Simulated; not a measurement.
# Fe4Ce8, PBE +U: a self-consistent calculation at fixed positions

Program: an electronic-structure code (development build), plane waves with its own PAW datasets. The cell is a known structure type with other elements put in, at an estimated volume. It was generated, and needn't be a real material.

## Input

Lengths are in Å, energies in eV and positions fractional. Keys for the starting density, mixing and convergence are left out.

```yaml
crystal:
  lattice:
    - [6.11086805, 0.0, 0.0]
    - [0.0, 6.11086805, 0.0]
    - [0.0, 0.0, 8.10367342]
  atoms:
    - { symbol: Fe, position: [0.0, 0.0, 0.0], spin: 4.0 }
    - { symbol: Fe, position: [0.0, 0.0, 0.5], spin: -4.0 }
    - { symbol: Fe, position: [0.5, 0.5, 0.25], spin: 4.0 }
    - { symbol: Fe, position: [0.5, 0.5, 0.75], spin: -4.0 }
    - { symbol: Ce, position: [0.302, 0.302, 0.0], spin: 1.0 }
    - { symbol: Ce, position: [0.302, 0.302, 0.5], spin: -1.0 }
    - { symbol: Ce, position: [0.198, 0.802, 0.25], spin: 1.0 }
    - { symbol: Ce, position: [0.198, 0.802, 0.75], spin: -1.0 }
    - { symbol: Ce, position: [0.698, 0.698, 0.0], spin: 1.0 }
    - { symbol: Ce, position: [0.698, 0.698, 0.5], spin: -1.0 }
    - { symbol: Ce, position: [0.802, 0.198, 0.25], spin: 1.0 }
    - { symbol: Ce, position: [0.802, 0.198, 0.75], spin: -1.0 }
kpoints:
  mp_grid: { grid: [3, 3, 3], shift: [0.0, 0.0, 0.5] }
magnetization:
  spin_polarized: true
scf:
  occupations: { method: fermi_dirac }
hamiltonian:
  pseudopotentials: { kind: paw }
  xc: pbe
  hubbard:
    projectors: atomic
    sites:
      - { species: Ce, l: f, u_eff: 5.11 }
      - { species: Fe, l: d, u_eff: 5.02 }
basis:
  ecutwfc: 420
```

## Result

- Free energy: -70500.9519 eV per cell, -5875.0793 eV per atom (its zero depends on the PAW datasets)
- Energy extrapolated to zero smearing: -70500.8029 eV per cell
- Valence electrons: 160
- k-points at the start of the run: 14 (the crystal's symmetry wasn't imposed)
- Spin: collinear
- Total spin moment of the cell: about 0.0 μB

Electrons near each atom are the smooth valence density's integral over a sphere (radii in Å: Fe 1.40, Ce 1.40). The spheres may overlap, only waves up to 11 Å⁻¹ are summed, and the values aren't ionic charges. The spin moments are the program's own, from other spheres that don't overlap.

| Atom | Electrons | Spin moment, μB |
|---|---|---|
| Fe 1 | 16.18 | 1.46 |
| Fe 2 | 16.18 | -1.46 |
| Fe 3 | 16.17 | 1.53 |
| Fe 4 | 16.17 | -1.53 |
| Ce 5 | 9.55 | 0.96 |
| Ce 6 | 9.55 | -0.96 |
| Ce 7 | 9.54 | 0.91 |
| Ce 8 | 9.54 | -0.91 |
| Ce 9 | 9.54 | 0.90 |
| Ce 10 | 9.54 | -0.90 |
| Ce 11 | 9.54 | 0.95 |
| Ce 12 | 9.54 | -0.95 |

Long-wave Fourier components of the smooth valence density, as its integral over the cell times exp(-iG·r), in electrons:

| h k l | d, Å | Re | Im |
|---|---|---|---|
| 1 1 0 | 4.321 | 60.5 | -0.03 |
| 1 -1 0 | 4.321 | 60.5 | 0.00 |
| 0 0 2 | 4.052 | 0.02 | -0.02 |
| 0 1 2 | 3.377 | 35.3 | -0.01 |
| 0 1 -2 | 3.377 | 35.2 | 0.00 |
| 1 0 2 | 3.377 | 35.3 | -0.01 |
| 1 0 -2 | 3.377 | 35.3 | -0.01 |
| 0 2 0 | 3.055 | 16.7 | 0.01 |
| 2 0 0 | 3.055 | 16.7 | 0.01 |
| 1 1 2 | 2.956 | -32.2 | 0.00 |
| 1 1 -2 | 2.956 | -32.0 | 0.00 |
| 1 -1 2 | 2.956 | 32.0 | 0.00 |
| 1 -1 -2 | 2.956 | 32.2 | 0.00 |
| 1 2 0 | 2.733 | 17.6 | 0.01 |

A later search on this cell and these settings reached a state 46 meV per atom lower, so the state above isn't the ground state. An open f shell has many self-consistent states, and a run often ends in a higher one.
